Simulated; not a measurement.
# O6Ba2YRu, r2SCAN: a self-consistent calculation at fixed positions

Program: an electronic-structure code (development build), plane waves with its own PAW datasets. The cell matches entry 1529601 of the Crystallography Open Database, at 1.025 times its volume per atom.

## Input

Lengths are in Å, energies in eV and positions fractional. Keys for the starting density, mixing and convergence are left out.

```yaml
crystal:
  lattice:
    - [0.0, 4.204454, 4.204454]
    - [4.204454, 0.0, 4.204454]
    - [4.204454, 4.204454, 0.0]
  atoms:
    - { symbol: O, position: [0.7343, 0.2657, 0.2657] }
    - { symbol: O, position: [0.2657, 0.7343, 0.2657] }
    - { symbol: O, position: [0.2657, 0.7343, 0.7343] }
    - { symbol: O, position: [0.7343, 0.2657, 0.7343] }
    - { symbol: O, position: [0.2657, 0.2657, 0.7343] }
    - { symbol: O, position: [0.7343, 0.7343, 0.2657] }
    - { symbol: Ba, position: [0.25, 0.25, 0.25] }
    - { symbol: Ba, position: [0.75, 0.75, 0.75] }
    - { symbol: "Y", position: [0.0, 0.0, 0.0] }
    - { symbol: Ru, position: [0.5, 0.5, 0.5] }
kpoints:
  mp_grid: { grid: [4, 4, 4], shift: [0.0, 0.0, 0.0] }
magnetization:
  spin_polarized: false
scf:
  occupations: { method: fermi_dirac }
  lower_state_search: "off"
hamiltonian:
  pseudopotentials: { kind: paw }
  xc: r2scan
basis:
  ecutwfc: 500
```

## Result

- Free energy: -25101.9259 eV per cell, -2510.1926 eV per atom (its zero depends on the PAW datasets)
- Energy extrapolated to zero smearing: -25101.8002 eV per cell
- Valence electrons: 83
- k-points at the start of the run: 8
- Spin: not polarised

Electrons near each atom are the smooth valence density's integral over a sphere (radii in Å: O 0.95, Ba 1.40, Y 1.40, Ru 1.40). The spheres may overlap, only waves up to 11 Å⁻¹ are summed, and the values aren't ionic charges.

| Atom | Electrons |
|---|---|
| O 1 | 5.70 |
| O 2 | 5.70 |
| O 3 | 5.70 |
| O 4 | 5.70 |
| O 5 | 5.70 |
| O 6 | 5.70 |
| Ba 7 | 7.35 |
| Ba 8 | 7.35 |
| Y 9 | 9.14 |
| Ru 10 | 15.74 |

Long-wave Fourier components of the smooth valence density, as its integral over the cell times exp(-iG·r), in electrons:

| h k l | d, Å | Re | Im |
|---|---|---|---|
| 0 0 1 | 4.855 | -8.07 | 0.00 |
| 0 1 0 | 4.855 | -8.07 | 0.00 |
| 1 0 0 | 4.855 | -8.07 | 0.00 |
| 1 1 1 | 4.855 | -8.07 | 0.00 |
| 0 1 1 | 4.205 | 18.8 | 0.00 |
| 1 0 1 | 4.205 | 18.8 | 0.00 |
| 1 1 0 | 4.205 | 18.8 | 0.00 |
| 0 1 -1 | 2.973 | 12.5 | 0.00 |
| 1 0 -1 | 2.973 | 12.5 | 0.00 |
| 1 1 2 | 2.973 | 12.5 | 0.00 |
| 1 2 1 | 2.973 | 12.5 | 0.00 |
| 1 -1 0 | 2.973 | 12.5 | 0.00 |
| 2 1 1 | 2.973 | 12.5 | 0.00 |
| 0 1 2 | 2.535 | -2.90 | 0.00 |

This state isn't known to be the ground state.
